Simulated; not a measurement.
# Se3OBr, HSE06: a self-consistent calculation at fixed positions

Program: an electronic-structure code (development build), plane waves with its own PAW datasets. The cell is a known structure type with other elements put in, at an estimated volume. It was generated, and needn't be a real material.

## Input

Lengths are in Å, energies in eV and positions fractional. Keys for the starting density, mixing and convergence are left out.

```yaml
crystal:
  lattice:
    - [4.714136, 0.0, 0.0]
    - [0.0, 4.714136, 0.0]
    - [0.0, 0.0, 4.714136]
  atoms:
    - { symbol: Se, position: [0.5, 0.0, 0.5] }
    - { symbol: Se, position: [0.0, 0.5, 0.5] }
    - { symbol: Se, position: [0.5, 0.5, 0.0] }
    - { symbol: O, position: [0.5, 0.5, 0.5] }
    - { symbol: Br, position: [0.0, 0.0, 0.0] }
kpoints:
  mp_grid: { grid: [2, 2, 2], shift: [0, 0, 0] }
magnetization:
  spin_polarized: false
scf:
  occupations: { method: fermi_dirac }
hamiltonian:
  pseudopotentials: { kind: paw }
  xc: hse06
basis:
  ecutwfc: 420
```

## Result

The hybrid ran on the mesh above. Its free energy and density were then corrected to a 4×4×4 mesh, by adding the change that a PBE run showed between the two meshes.

- Free energy: -19755.6281 eV per cell, -3951.1256 eV per atom (its zero depends on the PAW datasets)
- Valence electrons: 61
- k-points at the start of the run: 4
- Spin: not polarised

Electrons near each atom are the smooth valence density's integral over a sphere (radii in Å: Se 1.40, O 0.95, Br 1.40). The spheres may overlap, only waves up to 11 Å⁻¹ are summed, and the values aren't ionic charges.

| Atom | Electrons |
|---|---|
| Se 1 | 14.52 |
| Se 2 | 14.52 |
| Se 3 | 14.52 |
| O 4 | 5.43 |
| Br 5 | 5.86 |

Long-wave Fourier components of the smooth valence density, as its integral over the cell times exp(-iG·r), in electrons:

| h k l | d, Å | Re | Im |
|---|---|---|---|
| 0 0 1 | 4.714 | -13.6 | 0.00 |
| 0 1 0 | 4.714 | -13.6 | 0.00 |
| 1 0 0 | 4.714 | -13.6 | 0.00 |
| 0 1 1 | 3.333 | -3.60 | 0.00 |
| 0 1 -1 | 3.333 | -3.60 | 0.00 |
| 1 0 1 | 3.333 | -3.60 | 0.00 |
| 1 0 -1 | 3.333 | -3.60 | 0.00 |
| 1 1 0 | 3.333 | -3.60 | 0.00 |
| 1 -1 0 | 3.333 | -3.60 | 0.00 |
| 1 1 1 | 2.722 | 28.3 | 0.00 |
| 1 1 -1 | 2.722 | 28.3 | 0.00 |
| 1 -1 1 | 2.722 | 28.3 | 0.00 |
| 1 -1 -1 | 2.722 | 28.3 | 0.00 |
| 0 0 2 | 2.357 | 32.1 | 0.00 |

This state isn't known to be the ground state.
